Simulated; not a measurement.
# SeRb2Cl6, PBE: a self-consistent calculation at fixed positions

Program: an electronic-structure code (development build), plane waves with its own PAW datasets. The cell is a slab in vacuum. It was generated, and needn't be a real material.

## Input

Lengths are in Å, energies in eV and positions fractional. Keys for the starting density, mixing and convergence are left out.

```yaml
crystal:
  lattice:
    - [7.217519, 0.0, 0.0]
    - [3.688186, 6.23518, 0.0]
    - [0.0, 0.0, 19.07630748]
  atoms:
    - { symbol: Se, position: [0.16615, 0.169994, 0.50259766] }
    - { symbol: Rb, position: [0.500324, 0.504067, 0.57661159] }
    - { symbol: Rb, position: [0.835229, 0.831268, 0.42338841] }
    - { symbol: Cl, position: [0.008755, 0.489331, 0.57131352] }
    - { symbol: Cl, position: [0.493262, 0.999763, 0.57260207] }
    - { symbol: Cl, position: [0.332713, 0.843294, 0.42904928] }
    - { symbol: Cl, position: [0.845268, 0.330603, 0.42716292] }
    - { symbol: Cl, position: [0.328915, 0.327467, 0.42711556] }
    - { symbol: Cl, position: [0.006661, 0.01616, 0.57321596] }
kpoints:
  mp_grid: { grid: [3, 3, 1], shift: [0.0, 0.0, 0.0] }
magnetization:
  spin_polarized: false
scf:
  occupations: { method: fermi_dirac }
hamiltonian:
  pseudopotentials: { kind: paw }
  xc: pbe
basis:
  ecutwfc: 420
```

## Result

- Free energy: -18490.6320 eV per cell, -2054.5147 eV per atom (its zero depends on the PAW datasets)
- Energy extrapolated to zero smearing: -18490.6320 eV per cell
- Valence electrons: 76
- k-points at the start of the run: 5
- Spin: not polarised

Electrons near each atom are the smooth valence density's integral over a sphere (radii in Å: Se 1.40, Rb 1.40, Cl 1.28). The spheres may overlap, only waves up to 11 Å⁻¹ are summed, and the values aren't ionic charges.

| Atom | Electrons |
|---|---|
| Se 1 | 14.77 |
| Rb 2 | 7.43 |
| Rb 3 | 7.43 |
| Cl 4 | 6.18 |
| Cl 5 | 6.17 |
| Cl 6 | 6.16 |
| Cl 7 | 6.16 |
| Cl 8 | 6.16 |
| Cl 9 | 6.18 |

Long-wave Fourier components of the smooth valence density, as the integral over the cell of the density times exp(-iG·r), in electrons:

| h k l | d, Å | Re | Im |
|---|---|---|---|
| 0 0 1 | 19.076 | -68.5 | 0.25 |
| 0 0 2 | 9.538 | 48.7 | -0.47 |
| 0 0 3 | 6.359 | -23.6 | 0.65 |
| 1 1 0 | 6.281 | -7.81 | -13.2 |
| 0 1 0 | 6.235 | 6.82 | -12.7 |
| 1 0 0 | 6.212 | 7.17 | -12.6 |
| 1 1 1 | 5.966 | 8.81 | 14.2 |
| 1 1 -1 | 5.966 | 6.58 | 11.8 |
| 0 1 1 | 5.927 | -5.89 | 11.6 |
| 0 1 -1 | 5.927 | -7.59 | 13.4 |
| 1 0 1 | 5.907 | -6.18 | 11.4 |
| 1 0 -1 | 5.907 | -8.01 | 13.5 |
| 1 1 2 | 5.246 | -9.27 | -14.3 |
| 1 1 -2 | 5.246 | -5.50 | -10.5 |

This state isn't known to be the ground state.
